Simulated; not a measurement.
# Se6Al4, PBE: a self-consistent calculation at fixed positions

Program: an electronic-structure code (development build), plane waves with its own PAW datasets. The cell matches entry 2310488 of the Crystallography Open Database, at 0.997 times its volume per atom.

## Input

Lengths are in Å, energies in eV and positions fractional. Keys for the starting density, mixing and convergence are left out.

```yaml
crystal:
  lattice:
    - [0.0, 6.72228, 0.0]
    - [5.833301, -3.36114, 0.0]
    - [3.776683, 0.0, -6.26069]
  atoms:
    - { symbol: Se, position: [0.75, 0.3334, 0.0] }
    - { symbol: Se, position: [0.5834, 0.3334, 0.5] }
    - { symbol: Se, position: [0.0833, 0.0, 0.0] }
    - { symbol: Se, position: [0.9167, 0.0, 0.5] }
    - { symbol: Se, position: [0.4166, 0.6666, 0.0] }
    - { symbol: Se, position: [0.25, 0.6666, 0.5] }
    - { symbol: Al, position: [0.4583, 0.0832, 0.875] }
    - { symbol: Al, position: [0.6249, 0.0832, 0.375] }
    - { symbol: Al, position: [0.125, 0.4166, 0.875] }
    - { symbol: Al, position: [0.2916, 0.4166, 0.375] }
kpoints:
  mp_grid: { grid: [3, 4, 3], shift: [0.0, 0.5, 0.0] }
magnetization:
  spin_polarized: false
scf:
  occupations: { method: fermi_dirac }
  lower_state_search: "off"
hamiltonian:
  pseudopotentials: { kind: paw }
  xc: pbe
total_charge: 1
basis:
  ecutwfc: 420
```

## Result

- Free energy: -34978.2429 eV per cell, -3497.8243 eV per atom (its zero depends on the PAW datasets)
- Energy extrapolated to zero smearing: -34978.1922 eV per cell
- Valence electrons: 107
- k-points at the start of the run: 18
- Spin: not polarised

Electrons near each atom are the smooth valence density's integral over a sphere (radii in Å: Se 1.40, Al 1.40). The spheres may overlap, only waves up to 11 Å⁻¹ are summed, and the values aren't ionic charges.

| Atom | Electrons |
|---|---|
| Se 1 | 15.20 |
| Se 2 | 15.20 |
| Se 3 | 14.95 |
| Se 4 | 14.95 |
| Se 5 | 15.20 |
| Se 6 | 15.20 |
| Al 7 | 2.31 |
| Al 8 | 2.31 |
| Al 9 | 2.30 |
| Al 10 | 2.30 |

Long-wave Fourier components of the smooth valence density, as its integral over the cell times exp(-iG·r), in electrons:

| h k l | d, Å | Re | Im |
|---|---|---|---|
| 1 0 0 | 5.577 | -2.02 | -2.12 |
| 1 -1 0 | 5.577 | -2.02 | 2.12 |
| 0 1 0 | 4.995 | 0.02 | -3.03 |
| 1 0 1 | 4.930 | 1.50 | -0.07 |
| 1 -1 -1 | 4.930 | -1.50 | -0.07 |
| 1 0 -1 | 3.672 | -0.06 | -0.74 |
| 1 -1 1 | 3.672 | 0.06 | -0.74 |
| 0 1 2 | 3.626 | 1.61 | 0.00 |
| 1 1 1 | 3.366 | 0.02 | -36.5 |
| 1 -2 -1 | 3.366 | -0.02 | -36.5 |
| 2 -1 0 | 3.361 | 36.5 | 0.00 |
| 1 0 2 | 3.144 | 0.51 | -0.61 |
| 1 -1 -2 | 3.144 | 0.51 | 0.61 |
| 0 0 2 | 3.130 | 67.4 | 2.24 |

This state isn't known to be the ground state.
